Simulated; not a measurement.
# V2O2, PBE +U: a self-consistent calculation at fixed positions

Program: an electronic-structure code (development build), plane waves with its own PAW datasets. The cell is a known structure type with other elements put in, at an estimated volume. It was generated, and needn't be a real material.

## Input

Lengths are in Å, energies in eV and positions fractional. Keys for the starting density, mixing and convergence are left out.

```yaml
crystal:
  lattice:
    - [4.38844928, 2.19422464, 2.19422464]
    - [2.19422464, 4.38844928, 2.19422464]
    - [2.19422464, 2.19422464, 4.38844928]
  atoms:
    - { symbol: V, position: [0.0, 0.0, 0.0], spin: 3.0 }
    - { symbol: V, position: [0.5, 0.5, 0.5], spin: -3.0 }
    - { symbol: O, position: [0.25, 0.25, 0.25] }
    - { symbol: O, position: [0.75, 0.75, 0.75] }
kpoints:
  mp_grid: { grid: [7, 7, 7], shift: [0.5, 0.5, 0.5] }
magnetization:
  spin_polarized: true
scf:
  occupations: { method: fermi_dirac }
hamiltonian:
  pseudopotentials: { kind: paw }
  xc: pbe
  hubbard:
    projectors: all-electron-ortho-atomic
    sites: [{ species: V, l: d, u_eff: 4.35 }]
basis:
  ecutwfc: 420
```

## Result

- Free energy: -6957.7639 eV per cell, -1739.4410 eV per atom (its zero depends on the PAW datasets)
- Energy extrapolated to zero smearing: -6957.7639 eV per cell
- Valence electrons: 38
- k-points at the start of the run: 44
- Spin: collinear
- Total spin moment of the cell: about 0.0 μB

Electrons near each atom are the smooth valence density's integral over a sphere (radii in Å: V 1.40, O 0.95). The spheres may overlap, only waves up to 11 Å⁻¹ are summed, and the values aren't ionic charges. The spin moments are the program's own, from other spheres that don't overlap.

| Atom | Electrons | Spin moment, μB |
|---|---|---|
| V 1 | 12.21 | 2.29 |
| V 2 | 12.21 | -2.29 |
| O 3 | 5.76 | 0.00 |
| O 4 | 5.76 | 0.00 |

Long-wave Fourier components of the smooth valence density, as its integral over the cell times exp(-iG·r), in electrons:

| h k l | d, Å | Re | Im |
|---|---|---|---|
| 0 1 1 | 2.534 | 6.81 | 0.00 |
| 2 2 2 | 2.534 | 6.83 | 0.00 |
| 1 0 1 | 2.534 | 6.81 | 0.00 |
| 1 1 0 | 2.534 | 6.81 | 0.00 |
| 1 2 1 | 2.194 | 19.7 | 0.00 |
| 1 1 2 | 2.194 | 19.7 | 0.00 |
| 2 1 1 | 2.194 | 19.7 | 0.00 |
| 2 3 3 | 1.552 | 12.0 | 0.00 |
| 3 2 3 | 1.552 | 12.0 | 0.00 |
| 3 3 2 | 1.552 | 12.0 | 0.00 |
| 0 1 -1 | 1.552 | 12.0 | 0.00 |
| 1 0 -1 | 1.552 | 12.0 | 0.00 |
| 1 -1 0 | 1.552 | 12.0 | 0.00 |
| 3 3 4 | 1.323 | 3.22 | 0.00 |

This state isn't known to be the ground state.
